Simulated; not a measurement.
# O6Tl6FC2, PBE: a self-consistent calculation at fixed positions

Program: an electronic-structure code (development build), plane waves with its own PAW datasets. The cell is a crystal's, with a point defect. It was generated, and needn't be a real material.

## Input

Lengths are in Å, energies in eV and positions fractional. Keys for the starting density, mixing and convergence are left out.

```yaml
crystal:
  lattice:
    - [3.847352, 6.572648, -0.068989]
    - [-3.635011, 6.50842, 0.000126]
    - [-0.055853, -0.032128, 6.191006]
  atoms:
    - { symbol: O, position: [0.663216, 0.516824, 0.25885] }
    - { symbol: O, position: [0.319799, 0.505563, 0.740707] }
    - { symbol: O, position: [0.826039, 0.177381, 0.248823] }
    - { symbol: O, position: [0.187004, 0.833641, 0.742545] }
    - { symbol: O, position: [0.022146, 0.297144, 0.240945] }
    - { symbol: O, position: [0.993641, 0.693008, 0.749419] }
    - { symbol: Tl, position: [0.258459, 0.898837, 0.251138] }
    - { symbol: Tl, position: [0.7455, 0.096466, 0.76992] }
    - { symbol: Tl, position: [0.837278, 0.743501, 0.257268] }
    - { symbol: Tl, position: [0.148905, 0.26733, 0.729973] }
    - { symbol: F, position: [0.505629, 0.998381, 0.007108] }
    - { symbol: C, position: [0.840777, 0.319141, 0.236886] }
    - { symbol: C, position: [0.161116, 0.669018, 0.754318] }
    - { symbol: Tl, position: [0.408483, 0.35072, 0.251231] }
    - { symbol: Tl, position: [0.582006, 0.667813, 0.748045] }
kpoints:
  mp_grid: { grid: [3, 3, 3], shift: [0.0, 0.5, 0.0] }
magnetization:
  spin_polarized: false
scf:
  occupations: { method: fermi_dirac }
  lower_state_search: "off"
hamiltonian:
  pseudopotentials: { kind: paw }
  xc: pbe
basis:
  ecutwfc: 420
```

## Result

- Free energy: -73376.6021 eV per cell, -4891.7735 eV per atom (its zero depends on the PAW datasets)
- Energy extrapolated to zero smearing: -73376.5606 eV per cell
- Valence electrons: 129
- k-points at the start of the run: 14
- Spin: not polarised

Electrons near each atom are the smooth valence density's integral over a sphere (radii in Å: O 0.95, Tl 1.40, F 0.96, C 1.06). The spheres may overlap, only waves up to 11 Å⁻¹ are summed, and the values aren't ionic charges.

| Atom | Electrons |
|---|---|
| O 1 | 5.74 |
| O 2 | 6.05 |
| O 3 | 6.21 |
| O 4 | 5.84 |
| O 5 | 5.89 |
| O 6 | 6.07 |
| Tl 7 | 11.13 |
| Tl 8 | 11.13 |
| Tl 9 | 11.13 |
| Tl 10 | 11.13 |
| F 11 | 6.63 |
| C 12 | 6.30 |
| C 13 | 6.55 |
| Tl 14 | 11.13 |
| Tl 15 | 11.13 |

Long-wave Fourier components of the smooth valence density, as its integral over the cell times exp(-iG·r), in electrons:

| h k l | d, Å | Re | Im |
|---|---|---|---|
| 1 0 0 | 6.563 | 0.15 | -0.88 |
| 1 1 0 | 6.539 | 2.03 | -0.82 |
| 0 1 0 | 6.425 | -1.66 | 1.52 |
| 0 0 1 | 6.190 | 5.65 | -0.44 |
| 1 0 -1 | 4.551 | -16.3 | 1.42 |
| 1 1 -1 | 4.518 | 6.35 | 1.23 |
| 0 1 1 | 4.481 | -2.47 | -0.76 |
| 1 1 1 | 4.473 | -15.9 | 1.22 |
| 1 0 1 | 4.457 | 3.40 | 3.40 |
| 0 1 -1 | 4.434 | 18.0 | -0.63 |
| 2 1 0 | 3.807 | -5.60 | -0.84 |
| 1 -1 0 | 3.740 | 3.67 | 3.91 |
| 1 2 0 | 3.727 | 5.01 | -1.21 |
| 2 0 0 | 3.281 | -11.8 | -1.12 |

This state isn't known to be the ground state.
